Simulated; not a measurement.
# I4Sb4Se8Mn3, RPBE +U: a self-consistent calculation at fixed positions

Program: an electronic-structure code (development build), plane waves with its own PAW datasets. The cell is a crystal's, with a point defect. It was generated, and needn't be a real material.

## Input

Lengths are in Å, energies in eV and positions fractional. Keys for the starting density, mixing and convergence are left out.

```yaml
crystal:
  lattice:
    - [-0.003547, 8.081666, -0.002165]
    - [6.678188, -2.023343, 0.011101]
    - [0.20855, 0.002611, -10.133906]
  atoms:
    - { symbol: I, position: [0.180008, 0.729424, 0.919518] }
    - { symbol: I, position: [0.682073, 0.723475, 0.923638] }
    - { symbol: I, position: [0.321564, 0.274861, 0.07555] }
    - { symbol: I, position: [0.812042, 0.271883, 0.081933] }
    - { symbol: Sb, position: [0.14764, 0.580951, 0.311716] }
    - { symbol: Sb, position: [0.643723, 0.587387, 0.31349] }
    - { symbol: Sb, position: [0.352726, 0.412172, 0.678125] }
    - { symbol: Sb, position: [0.847322, 0.405612, 0.684174] }
    - { symbol: Se, position: [0.050088, 0.152859, 0.741434] }
    - { symbol: Se, position: [0.545805, 0.158031, 0.731861] }
    - { symbol: Se, position: [0.464049, 0.84326, 0.261256] }
    - { symbol: Se, position: [0.961237, 0.841848, 0.256642] }
    - { symbol: Se, position: [0.179758, 0.719623, 0.551068] }
    - { symbol: Se, position: [0.670711, 0.729923, 0.548066] }
    - { symbol: Se, position: [0.316077, 0.277697, 0.44322] }
    - { symbol: Se, position: [0.822941, 0.276844, 0.446156] }
    - { symbol: Mn, position: [0.996736, 0.994561, 0.495407], spin: 4.5 }
    - { symbol: Mn, position: [0.499012, 0.99773, 0.506216], spin: 4.5 }
    - { symbol: Mn, position: [0.500454, 0.996043, 0.993356], spin: 4.5 }
kpoints:
  mp_grid: { grid: [3, 3, 2], shift: [0.5, 0.0, 0.5] }
magnetization:
  spin_polarized: true
scf:
  occupations: { method: fermi_dirac, width: 0.0279 }
hamiltonian:
  pseudopotentials: { kind: paw }
  xc: rpbe
  hubbard:
    projectors: all-electron-ortho-atomic
    sites: [{ species: Mn, l: d, u_eff: 4.17 }]
basis:
  ecutwfc: 420
```

## Result

- Free energy: -111575.0623 eV per cell, -5872.3717 eV per atom (its zero depends on the PAW datasets)
- Energy extrapolated to zero smearing: -111575.0506 eV per cell
- Valence electrons: 301
- k-points at the start of the run: 9
- Spin: collinear

Electrons near each atom are the smooth valence density's integral over a sphere (radii in Å: I 1.40, Sb 1.40, Se 1.40, Mn 1.40). The spheres may overlap, only waves up to 11 Å⁻¹ are summed, and the values aren't ionic charges. The spin moments are the program's own, from other spheres that don't overlap.

| Atom | Electrons | Spin moment, μB |
|---|---|---|
| I 1 | 15.07 | -0.14 |
| I 2 | 15.06 | -0.15 |
| I 3 | 15.05 | -0.16 |
| I 4 | 15.07 | -0.14 |
| Sb 5 | 12.92 | 0.01 |
| Sb 6 | 12.96 | 0.01 |
| Sb 7 | 12.97 | 0.01 |
| Sb 8 | 12.97 | 0.01 |
| Se 9 | 14.93 | -0.11 |
| Se 10 | 15.12 | -0.03 |
| Se 11 | 15.03 | -0.04 |
| Se 12 | 14.95 | -0.11 |
| Se 13 | 15.02 | -0.05 |
| Se 14 | 15.06 | -0.05 |
| Se 15 | 15.04 | -0.04 |
| Se 16 | 15.03 | -0.04 |
| Mn 17 | 13.78 | 4.44 |
| Mn 18 | 13.85 | 4.40 |
| Mn 19 | 13.74 | 4.54 |

Long-wave Fourier components of the smooth valence density, as its integral over the cell times exp(-iG·r), in electrons:

| h k l | d, Å | Re | Im |
|---|---|---|---|
| 0 0 1 | 10.134 | -42.5 | -0.89 |
| 1 0 0 | 7.733 | -15.5 | -0.01 |
| 0 1 0 | 6.676 | 10.2 | 0.29 |
| 1 0 1 | 6.166 | -11.1 | -0.60 |
| 1 0 -1 | 6.130 | -13.1 | 1.92 |
| 1 -1 0 | 5.986 | -12.6 | 1.63 |
| 0 1 1 | 5.624 | 28.5 | 2.84 |
| 0 1 -1 | 5.527 | -22.4 | -1.23 |
| 1 -1 -1 | 5.182 | -12.9 | -1.27 |
| 1 -1 1 | 5.126 | -10.3 | -4.68 |
| 0 0 2 | 5.067 | 25.7 | -0.43 |
| 1 1 0 | 4.454 | -11.3 | 0.49 |
| 1 0 2 | 4.250 | -12.0 | 2.65 |
| 1 0 -2 | 4.227 | -14.5 | -2.71 |

This state isn't known to be the ground state.
